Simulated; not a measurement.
# Ti4Zr2, r2SCAN: a self-consistent calculation at fixed positions

Program: an electronic-structure code (development build), plane waves with its own PAW datasets. The cell is a known structure type with other elements put in, then strained and with its atoms displaced. It was generated, and needn't be a real material.

## Input

Lengths are in Å, energies in eV and positions fractional. Keys for the starting density, mixing and convergence are left out.

```yaml
crystal:
  lattice:
    - [0.028494, 3.758883, 3.661487]
    - [3.733009, 0.001356, 3.688625]
    - [3.723702, 3.776714, 0.010662]
  atoms:
    - { symbol: Ti, position: [0.588945, 0.60967, 0.651184] }
    - { symbol: Ti, position: [0.143511, 0.630996, 0.577135] }
    - { symbol: Ti, position: [0.639076, 0.631613, 0.113515] }
    - { symbol: Ti, position: [0.624482, 0.113252, 0.636112] }
    - { symbol: Zr, position: [0.019998, 0.029484, 0.950513] }
    - { symbol: Zr, position: [0.216611, 0.294758, 0.242605] }
kpoints:
  mp_grid: { grid: [4, 4, 4], shift: [0.5, 0.0, 0.0] }
magnetization:
  spin_polarized: false
scf:
  occupations: { method: fermi_dirac, width: 0.0151 }
  lower_state_search: "off"
hamiltonian:
  pseudopotentials: { kind: paw }
  xc: r2scan
basis:
  ecutwfc: 500
```

## Result

- Free energy: -18405.3258 eV per cell, -3067.5543 eV per atom (its zero depends on the PAW datasets)
- Energy extrapolated to zero smearing: -18405.3206 eV per cell
- Valence electrons: 72
- k-points at the start of the run: 32
- Spin: not polarised

Electrons near each atom are the smooth valence density's integral over a sphere (radii in Å: Ti 1.40, Zr 1.40). The spheres may overlap, only waves up to 11 Å⁻¹ are summed, and the values aren't ionic charges.

| Atom | Electrons |
|---|---|
| Ti 1 | 11.30 |
| Ti 2 | 11.30 |
| Ti 3 | 11.27 |
| Ti 4 | 11.27 |
| Zr 5 | 10.18 |
| Zr 6 | 10.18 |

Long-wave Fourier components of the smooth valence density, as its integral over the cell times exp(-iG·r), in electrons:

| h k l | d, Å | Re | Im |
|---|---|---|---|
| 1 1 1 | 4.307 | -4.95 | -4.35 |
| 0 1 0 | 4.305 | -6.83 | 3.86 |
| 0 0 1 | 4.290 | -4.33 | 7.01 |
| 1 0 0 | 4.263 | -4.61 | 2.06 |
| 1 0 1 | 3.767 | -1.37 | -0.63 |
| 0 1 1 | 3.714 | 1.52 | 2.98 |
| 1 1 0 | 3.670 | 1.93 | -1.35 |
| 1 1 2 | 2.652 | 9.22 | 4.04 |
| 1 -1 0 | 2.638 | 9.43 | 4.11 |
| 0 1 -1 | 2.635 | 8.72 | -4.60 |
| 1 2 1 | 2.624 | 9.83 | -4.41 |
| 2 1 1 | 2.623 | 10.2 | -3.21 |
| 1 0 -1 | 2.597 | 9.49 | 5.24 |
| 1 0 2 | 2.267 | 13.1 | 11.4 |

This state isn't known to be the ground state.
